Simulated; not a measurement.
# Os2Mo6, PBE with spin-orbit coupling: a self-consistent calculation at fixed positions

Program: an electronic-structure code (development build), plane waves with its own PAW datasets. The cell is a crystal's, with a point defect. It was generated, and needn't be a real material.

## Input

Lengths are in Å, energies in eV and positions fractional. Keys for the starting density, mixing and convergence are left out.

```yaml
crystal:
  lattice:
    - [5.15929, 0.018232, 0.003975]
    - [0.018232, 5.129819, 0.004412]
    - [0.003975, 0.004412, 5.143088]
  atoms:
    - { symbol: Os, position: [0.983009, 0.034899, 0.033025] }
    - { symbol: Mo, position: [0.489417, 0.556583, 0.507288] }
    - { symbol: Mo, position: [0.2809, 0.975075, 0.493459] }
    - { symbol: Mo, position: [0.475093, 0.746454, 0.978061] }
    - { symbol: Mo, position: [0.787661, 0.051646, 0.505309] }
    - { symbol: Mo, position: [0.484443, 0.280318, 0.000751] }
    - { symbol: Mo, position: [0.943703, 0.516409, 0.711814] }
    - { symbol: Os, position: [0.032504, 0.456669, 0.268556] }
kpoints:
  mp_grid: { grid: [4, 4, 4], shift: [0.5, 0.5, 0.5] }
magnetization:
  noncollinear: true
  spin_orbit: true
scf:
  occupations: { method: cold, width: 0.1186 }
hamiltonian:
  pseudopotentials: { kind: paw_fr }
  xc: pbe
basis:
  ecutwfc: 420
```

## Result

- Free energy: -52567.4987 eV per cell, -6570.9373 eV per atom (its zero depends on the PAW datasets)
- Energy extrapolated to zero smearing: -52567.4978 eV per cell
- Valence electrons: 116
- k-points at the start of the run: 32
- Spin: spinor wavefunctions, with every site's spin moment under 0.01 μB

Electrons near each atom are the smooth valence density's integral over a sphere (radii in Å: Os 1.40, Mo 1.40). The spheres may overlap, only waves up to 11 Å⁻¹ are summed, and the values aren't ionic charges.

| Atom | Electrons |
|---|---|
| Os 1 | 14.83 |
| Mo 2 | 12.96 |
| Mo 3 | 12.82 |
| Mo 4 | 12.76 |
| Mo 5 | 12.76 |
| Mo 6 | 12.71 |
| Mo 7 | 12.83 |
| Os 8 | 15.01 |

Long-wave Fourier components of the smooth valence density, as its integral over the cell times exp(-iG·r), in electrons:

| h k l | d, Å | Re | Im |
|---|---|---|---|
| 1 0 0 | 5.159 | 3.18 | -1.06 |
| 0 0 1 | 5.143 | -2.79 | -2.76 |
| 0 1 0 | 5.130 | -2.15 | -2.88 |
| 1 1 0 | 3.651 | 7.00 | -8.23 |
| 1 0 1 | 3.645 | -7.67 | -6.82 |
| 1 0 -1 | 3.640 | 3.29 | 4.79 |
| 0 1 1 | 3.635 | -3.01 | -5.11 |
| 0 1 -1 | 3.629 | 8.11 | -2.55 |
| 1 -1 0 | 3.625 | -1.78 | 8.93 |
| 1 1 1 | 2.980 | 4.27 | 3.67 |
| 1 1 -1 | 2.974 | 0.83 | 2.52 |
| 1 -1 -1 | 2.963 | 2.28 | -0.03 |
| 1 -1 1 | 2.963 | 14.6 | -0.49 |
| 2 0 0 | 2.580 | 26.4 | 12.3 |

This state isn't known to be the ground state.
